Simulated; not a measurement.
# Nb5Sb4, PBE: a self-consistent calculation at fixed positions

Program: an electronic-structure code (development build), plane waves with its own PAW datasets. The cell is a known structure type with other elements put in, then strained and with its atoms displaced. It was generated, and needn't be a real material.

## Input

Lengths are in Å, energies in eV and positions fractional. Keys for the starting density, mixing and convergence are left out.

```yaml
crystal:
  lattice:
    - [-0.044172, 0.013221, 3.523681]
    - [4.919841, -5.133712, 1.678924]
    - [4.887473, 5.057171, -1.806556]
  atoms:
    - { symbol: Nb, position: [0.970199, 0.995763, 0.986432] }
    - { symbol: Nb, position: [0.306338, 0.054084, 0.68342] }
    - { symbol: Nb, position: [0.346181, 0.321371, 0.057674] }
    - { symbol: Nb, position: [0.686931, 0.933837, 0.302876] }
    - { symbol: Nb, position: [0.619442, 0.683185, 0.946224] }
    - { symbol: Sb, position: [0.042925, 0.242245, 0.350623] }
    - { symbol: Sb, position: [0.283664, 0.655257, 0.23755] }
    - { symbol: Sb, position: [0.940798, 0.762289, 0.651976] }
    - { symbol: Sb, position: [0.712609, 0.351113, 0.753774] }
kpoints:
  mp_grid: { grid: [5, 3, 3], shift: [0.5, 0.0, 0.5] }
magnetization:
  spin_polarized: false
scf:
  occupations: { method: fermi_dirac, width: 0.0148 }
  lower_state_search: "off"
hamiltonian:
  pseudopotentials: { kind: paw }
  xc: pbe
basis:
  ecutwfc: 420
```

## Result

- Free energy: -48700.8574 eV per cell, -5411.2064 eV per atom (its zero depends on the PAW datasets)
- Energy extrapolated to zero smearing: -48700.8549 eV per cell
- Valence electrons: 125
- k-points at the start of the run: 23
- Spin: not polarised

Electrons near each atom are the smooth valence density's integral over a sphere (radii in Å: Nb 1.40, Sb 1.40). The spheres may overlap, only waves up to 11 Å⁻¹ are summed, and the values aren't ionic charges.

| Atom | Electrons |
|---|---|
| Nb 1 | 11.59 |
| Nb 2 | 11.58 |
| Nb 3 | 11.52 |
| Nb 4 | 11.56 |
| Nb 5 | 11.61 |
| Sb 6 | 13.39 |
| Sb 7 | 13.53 |
| Sb 8 | 13.46 |
| Sb 9 | 13.42 |

Long-wave Fourier components of the smooth valence density, as its integral over the cell times exp(-iG·r), in electrons:

| h k l | d, Å | Re | Im |
|---|---|---|---|
| 0 1 0 | 7.123 | 9.29 | 1.54 |
| 0 0 1 | 7.016 | 10.2 | 0.51 |
| 0 1 -1 | 5.101 | -7.18 | 0.33 |
| 0 1 1 | 4.902 | -5.53 | 2.11 |
| 0 2 0 | 3.562 | -17.4 | 2.48 |
| 0 0 2 | 3.508 | -17.8 | -0.92 |
| 1 0 -1 | 3.342 | 3.86 | -0.24 |
| 1 0 0 | 3.337 | 6.00 | 1.10 |
| 1 1 -1 | 3.322 | 1.92 | 0.78 |
| 1 1 0 | 3.289 | 3.66 | 0.08 |
| 0 2 -1 | 3.228 | 11.5 | -1.91 |
| 0 1 -2 | 3.198 | -4.07 | -1.43 |
| 0 2 1 | 3.126 | -1.35 | 1.77 |
| 0 1 2 | 3.099 | 10.1 | 0.18 |

This state isn't known to be the ground state.
